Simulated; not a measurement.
# RhF6Zn, r2SCAN with spin-orbit coupling: a self-consistent calculation at fixed positions

Program: an electronic-structure code (development build), plane waves with its own PAW datasets. The cell is a known structure type with other elements put in, then strained and with its atoms displaced. It was generated, and needn't be a real material.

## Input

Lengths are in Å, energies in eV and positions fractional. Keys for the starting density, mixing and convergence are left out.

```yaml
crystal:
  lattice:
    - [2.480143, 4.220241, 0.057967]
    - [-2.352187, 4.146366, 0.03322]
    - [-0.01976, -2.740168, 4.426722]
  atoms:
    - { symbol: Rh, position: [0.028033, 0.971627, 0.0013] }
    - { symbol: F, position: [0.204337, 0.664347, 0.739853] }
    - { symbol: F, position: [0.894585, 0.184576, 0.743359] }
    - { symbol: F, position: [0.630006, 0.895279, 0.750035] }
    - { symbol: F, position: [0.763007, 0.336831, 0.226859] }
    - { symbol: F, position: [0.151172, 0.719062, 0.238478] }
    - { symbol: F, position: [0.339182, 0.144525, 0.286992] }
    - { symbol: Zn, position: [0.50868, 0.495803, 0.50872] }
kpoints:
  mp_grid: { grid: [5, 5, 4], shift: [0.0, 0.5, 0.5] }
magnetization:
  noncollinear: true
  spin_orbit: true
scf:
  occupations: { method: fermi_dirac }
hamiltonian:
  pseudopotentials: { kind: paw_fr }
  xc: r2scan
basis:
  ecutwfc: 500
```

## Result

- Free energy: -14586.2021 eV per cell, -1823.2753 eV per atom (its zero depends on the PAW datasets)
- Energy extrapolated to zero smearing: -14586.1076 eV per cell
- Valence electrons: 71
- k-points at the start of the run: 50
- Spin: spinor wavefunctions, with every site's spin moment under 0.01 μB

Electrons near each atom are the smooth valence density's integral over a sphere (radii in Å: Rh 1.40, F 0.96, Zn 1.40). The spheres may overlap, only waves up to 11 Å⁻¹ are summed, and the values aren't ionic charges.

| Atom | Electrons |
|---|---|
| Rh 1 | 18.72 |
| F 2 | 6.98 |
| F 3 | 6.89 |
| F 4 | 6.78 |
| F 5 | 6.83 |
| F 6 | 6.86 |
| F 7 | 6.84 |
| Zn 8 | 12.09 |

Long-wave Fourier components of the smooth valence density, as its integral over the cell times exp(-iG·r), in electrons:

| h k l | d, Å | Re | Im |
|---|---|---|---|
| 0 0 1 | 4.456 | 2.65 | 0.60 |
| 1 0 0 | 4.064 | 6.10 | -3.36 |
| 1 1 -1 | 3.966 | 7.19 | -0.59 |
| 0 1 0 | 3.947 | 6.40 | 1.26 |
| 1 1 0 | 3.580 | 27.0 | 2.44 |
| 1 0 -1 | 3.549 | 27.4 | -1.50 |
| 0 1 -1 | 3.509 | 26.0 | -1.12 |
| 1 0 1 | 2.650 | 12.4 | 0.24 |
| 0 1 1 | 2.601 | 9.80 | 5.85 |
| 1 1 -2 | 2.583 | 11.0 | 3.11 |
| 2 1 -1 | 2.447 | 3.35 | -3.87 |
| 1 -1 0 | 2.415 | 2.18 | -1.60 |
| 1 2 -1 | 2.383 | 5.75 | -1.11 |
| 1 1 1 | 2.275 | 0.66 | 0.65 |

A later search on this cell and these settings reached a state 17 meV per atom lower, so the state above isn't the ground state.
